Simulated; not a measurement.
# BiF2Cl4, r2SCAN: a self-consistent calculation at fixed positions

Program: an electronic-structure code (development build), plane waves with its own PAW datasets. The system is an isolated atom, molecule or cluster in a periodic box.

## Input

Lengths are in Å, energies in eV and positions fractional. Keys for the starting density, mixing and convergence are left out.

```yaml
crystal:
  lattice:
    - [15.101172, 0.0, 0.0]
    - [0.0, 14.958984, 0.0]
    - [0.0, 0.0, 15.249368]
  atoms:
    - { symbol: Bi, position: [0.50834788, 0.499324563, 0.490342162] }
    - { symbol: F, position: [0.642746722, 0.489781478, 0.50043825] }
    - { symbol: F, position: [0.517874222, 0.360649055, 0.479873778] }
    - { symbol: Cl, position: [0.357253278, 0.488115974, 0.487315609] }
    - { symbol: Cl, position: [0.511168999, 0.639350945, 0.516648975] }
    - { symbol: Cl, position: [0.517969689, 0.507492621, 0.353781446] }
    - { symbol: Cl, position: [0.509664079, 0.471827085, 0.646218554] }
kpoints:
  mp_grid: { grid: [1, 1, 1], shift: [0.0, 0.0, 0.0] }
magnetization:
  spin_polarized: false
scf:
  occupations: { method: fermi_dirac }
  lower_state_search: "off"
hamiltonian:
  pseudopotentials: { kind: paw }
  xc: r2scan
total_charge: 1
basis:
  ecutwfc: 500
```

## Result

- Free energy: -18352.1360 eV per cell, -2621.7337 eV per atom (its zero depends on the PAW datasets)
- Energy extrapolated to zero smearing: -18351.9438 eV per cell
- Valence electrons: 56
- k-points at the start of the run: 1
- Spin: not polarised

Electrons near each atom are the smooth valence density's integral over a sphere (radii in Å: Bi 1.40, F 0.96, Cl 1.28). The spheres may overlap, only waves up to 11 Å⁻¹ are summed, and the values aren't ionic charges.

| Atom | Electrons |
|---|---|
| Bi 1 | 13.58 |
| F 2 | 6.62 |
| F 3 | 6.59 |
| Cl 4 | 6.12 |
| Cl 5 | 6.30 |
| Cl 6 | 6.34 |
| Cl 7 | 5.99 |

Long-wave Fourier components of the smooth valence density, as its integral over the cell times exp(-iG·r), in electrons:

| h k l | d, Å | Re | Im |
|---|---|---|---|
| 0 0 1 | 15.249 | -49.4 | -1.57 |
| 1 0 0 | 15.101 | -49.4 | 3.45 |
| 0 1 0 | 14.959 | -49.6 | -2.17 |
| 1 0 1 | 10.730 | 43.1 | -1.70 |
| 1 0 -1 | 10.730 | 43.2 | -4.37 |
| 0 1 1 | 10.679 | 43.3 | 3.40 |
| 0 1 -1 | 10.679 | 43.5 | 0.34 |
| 1 1 0 | 10.627 | 43.6 | -1.18 |
| 1 -1 0 | 10.627 | 43.0 | -4.85 |
| 1 1 1 | 8.719 | -37.5 | -0.22 |
| 1 1 -1 | 8.719 | -37.8 | 2.38 |
| 1 -1 1 | 8.719 | -37.1 | 2.88 |
| 1 -1 -1 | 8.719 | -37.1 | 5.47 |
| 0 0 2 | 7.625 | 35.2 | 2.97 |

This state isn't known to be the ground state.
